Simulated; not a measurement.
# Mg16O16, PBE +U: a self-consistent calculation at fixed positions

Program: an electronic-structure code (development build), plane waves with its own PAW datasets. The cell is a crystal's, with a point defect. It was generated, and needn't be a real material.

## Input

Lengths are in Å, energies in eV and positions fractional. Keys for the starting density, mixing and convergence are left out.

```yaml
crystal:
  lattice:
    - [-4.18380691, 4.18380691, 4.18380691]
    - [4.18380691, -4.18380691, 4.18380691]
    - [4.18380691, 4.18380691, -4.18380691]
  atoms:
    - { symbol: Mg, position: [0.989671157, 0.989671157, 0.0] }
    - { symbol: Mg, position: [0.989671157, 0.25, 0.739671157] }
    - { symbol: Mg, position: [0.0, 0.5, 0.5] }
    - { symbol: Mg, position: [0.0, 0.75, 0.25] }
    - { symbol: Mg, position: [0.25, 0.989671157, 0.739671157] }
    - { symbol: Mg, position: [0.25, 0.25, 0.5] }
    - { symbol: Mg, position: [0.25, 0.510328843, 0.260328843] }
    - { symbol: Mg, position: [0.25, 0.75, 0.0] }
    - { symbol: Mg, position: [0.5, 0.0, 0.5] }
    - { symbol: Mg, position: [0.510328843, 0.25, 0.260328843] }
    - { symbol: Mg, position: [0.510328843, 0.510328843, 0.0] }
    - { symbol: Mg, position: [0.5, 0.75, 0.75] }
    - { symbol: Mg, position: [0.75, 0.0, 0.25] }
    - { symbol: Mg, position: [0.75, 0.25, 0.0] }
    - { symbol: Mg, position: [0.75, 0.5, 0.75] }
    - { symbol: Mg, position: [0.75, 0.75, 0.5] }
    - { symbol: O, position: [0.5, 0.5, 0.5] }
    - { symbol: O, position: [0.5, 0.75, 0.25] }
    - { symbol: O, position: [0.5, 0.0, 0.0] }
    - { symbol: O, position: [0.5, 0.25, 0.75] }
    - { symbol: O, position: [0.75, 0.5, 0.25] }
    - { symbol: O, position: [0.75, 0.75, 0.0] }
    - { symbol: O, position: [0.75, 0.0, 0.75] }
    - { symbol: O, position: [0.75, 0.25, 0.5] }
    - { symbol: O, position: [0.0, 0.5, 0.0] }
    - { symbol: O, position: [0.0, 0.75, 0.75] }
    - { symbol: O, position: [0.0, 0.0, 0.5] }
    - { symbol: O, position: [0.0, 0.25, 0.25] }
    - { symbol: O, position: [0.25, 0.5, 0.75] }
    - { symbol: O, position: [0.25, 0.75, 0.5] }
    - { symbol: O, position: [0.25, 0.0, 0.25] }
    - { symbol: O, position: [0.25, 0.25, 0.0], spin: 1.0 }
kpoints:
  mp_grid: { grid: [3, 3, 3], shift: [0.0, 0.0, 0.0] }
magnetization:
  spin_polarized: true
scf:
  occupations: { method: fermi_dirac, width: 0.0398 }
hamiltonian:
  pseudopotentials: { kind: paw }
  xc: pbe
  hubbard:
    projectors: all-electron-ortho-atomic
    sites: [{ species: O, l: p, u_eff: 7.53 }]
basis:
  ecutwfc: 420
total_charge: 1
```

## Result

- Free energy: -39888.9676 eV per cell, -1246.5302 eV per atom (its zero depends on the PAW datasets)
- Energy extrapolated to zero smearing: -39888.9676 eV per cell
- Valence electrons: 255
- k-points at the start of the run: 14 (the crystal's symmetry wasn't imposed)
- Spin: collinear

Electrons near each atom are the smooth valence density's integral over a sphere (radii in Å: Mg 1.40, O 0.95). The spheres may overlap, only waves up to 11 Å⁻¹ are summed, and the values aren't ionic charges. The spin moments are the program's own, from other spheres that don't overlap.

| Atom | Electrons | Spin moment, μB |
|---|---|---|
| Mg 1 | 9.73 | 0.00 |
| Mg 2 | 9.76 | 0.00 |
| Mg 3 | 9.74 | 0.00 |
| Mg 4 | 9.74 | 0.00 |
| Mg 5 | 9.76 | 0.00 |
| Mg 6 | 9.74 | 0.00 |
| Mg 7 | 9.76 | 0.00 |
| Mg 8 | 9.74 | 0.00 |
| Mg 9 | 9.74 | 0.00 |
| Mg 10 | 9.76 | 0.00 |
| Mg 11 | 9.73 | 0.00 |
| Mg 12 | 9.74 | 0.00 |
| Mg 13 | 9.74 | 0.00 |
| Mg 14 | 9.74 | 0.00 |
| Mg 15 | 9.74 | 0.00 |
| Mg 16 | 9.74 | 0.00 |
| O 17 | 5.88 | 0.00 |
| O 18 | 5.88 | 0.01 |
| O 19 | 5.88 | 0.00 |
| O 20 | 5.88 | 0.01 |
| O 21 | 5.88 | 0.01 |
| O 22 | 5.91 | 0.00 |
| O 23 | 5.88 | 0.01 |
| O 24 | 5.91 | 0.00 |
| O 25 | 5.88 | 0.00 |
| O 26 | 5.88 | 0.01 |
| O 27 | 5.88 | 0.00 |
| O 28 | 5.88 | 0.01 |
| O 29 | 5.88 | 0.01 |
| O 30 | 5.91 | 0.00 |
| O 31 | 5.88 | 0.01 |
| O 32 | 5.55 | 0.80 |

Long-wave Fourier components of the smooth valence density, as its integral over the cell times exp(-iG·r), in electrons:

| h k l | d, Å | Re | Im |
|---|---|---|---|
| 0 0 1 | 5.917 | -2.61 | 0.00 |
| 0 1 0 | 5.917 | 0.00 | 2.59 |
| 0 1 -1 | 5.917 | 0.00 | 2.59 |
| 1 0 0 | 5.917 | 0.00 | 2.59 |
| 1 0 -1 | 5.917 | 0.00 | 2.59 |
| 1 -1 0 | 5.917 | -2.61 | 0.00 |
| 1 1 -1 | 4.184 | 0.13 | 0.00 |
| 1 -1 1 | 4.184 | -0.33 | 0.00 |
| 1 -1 -1 | 4.184 | -0.33 | 0.00 |
| 0 1 1 | 3.416 | 0.00 | 2.20 |
| 0 1 -2 | 3.416 | 0.00 | 2.20 |
| 1 0 1 | 3.416 | 0.00 | 2.20 |
| 1 0 -2 | 3.416 | 0.00 | 2.20 |
| 1 -2 0 | 3.416 | 0.00 | -2.20 |

This state isn't known to be the ground state.
